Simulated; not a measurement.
# LuB2Co3, PBE: a self-consistent calculation at fixed positions

Program: an electronic-structure code (development build), plane waves with its own PAW datasets. The cell is strained, with displaced atoms. It was generated, and needn't be a real material.

## Input

Lengths are in Å, energies in eV and positions fractional. Keys for the starting density, mixing and convergence are left out.

```yaml
crystal:
  lattice:
    - [4.874996, -0.051853, 0.123015]
    - [-2.482404, 4.647905, 0.008416]
    - [0.075288, 0.049415, 3.00394]
  atoms:
    - { symbol: Lu, position: [0.024102, 0.993052, 0.069154] }
    - { symbol: B, position: [0.310145, 0.636084, 0.10553] }
    - { symbol: B, position: [0.668617, 0.344972, 0.012532] }
    - { symbol: Co, position: [0.518054, 0.000603, 0.427884] }
    - { symbol: Co, position: [0.475745, 0.481882, 0.530979] }
    - { symbol: Co, position: [0.001631, 0.495072, 0.548792] }
kpoints:
  mp_grid: { grid: [4, 4, 6], shift: [0.0, 0.0, 0.0] }
magnetization:
  spin_polarized: false
scf:
  occupations: { method: fermi_dirac }
  lower_state_search: "off"
hamiltonian:
  pseudopotentials: { kind: paw }
  xc: pbe
basis:
  ecutwfc: 420
```

## Result

- Free energy: -30424.4245 eV per cell, -5070.7374 eV per atom (its zero depends on the PAW datasets)
- Energy extrapolated to zero smearing: -30424.3677 eV per cell
- Valence electrons: 82
- k-points at the start of the run: 52
- Spin: not polarised

Electrons near each atom are the smooth valence density's integral over a sphere (radii in Å: Lu 1.40, B 1.15, Co 1.39). The spheres may overlap, only waves up to 11 Å⁻¹ are summed, and the values aren't ionic charges.

| Atom | Electrons |
|---|---|
| Lu 1 | 23.05 |
| B 2 | 3.26 |
| B 3 | 3.05 |
| Co 4 | 17.17 |
| Co 5 | 17.42 |
| Co 6 | 17.55 |

Long-wave Fourier components of the smooth valence density, as its integral over the cell times exp(-iG·r), in electrons:

| h k l | d, Å | Re | Im |
|---|---|---|---|
| 0 1 0 | 4.619 | 3.45 | -1.45 |
| 1 -1 0 | 4.347 | 3.66 | -1.22 |
| 1 0 0 | 4.270 | 4.06 | -3.92 |
| 0 0 1 | 3.000 | -17.7 | -7.58 |
| 1 -2 0 | 2.628 | 5.72 | -2.57 |
| 1 1 0 | 2.578 | 5.49 | 2.74 |
| 0 1 1 | 2.554 | 25.9 | -14.7 |
| 1 0 1 | 2.526 | 22.8 | -1.11 |
| 1 -1 1 | 2.504 | 22.2 | -7.11 |
| 0 1 -1 | 2.480 | 23.3 | 18.5 |
| 1 -1 -1 | 2.435 | 22.6 | -2.58 |
| 2 -1 0 | 2.435 | 4.58 | -8.91 |
| 1 0 -1 | 2.389 | 23.0 | -1.39 |
| 0 2 0 | 2.310 | 45.6 | 4.16 |

This state isn't known to be the ground state.
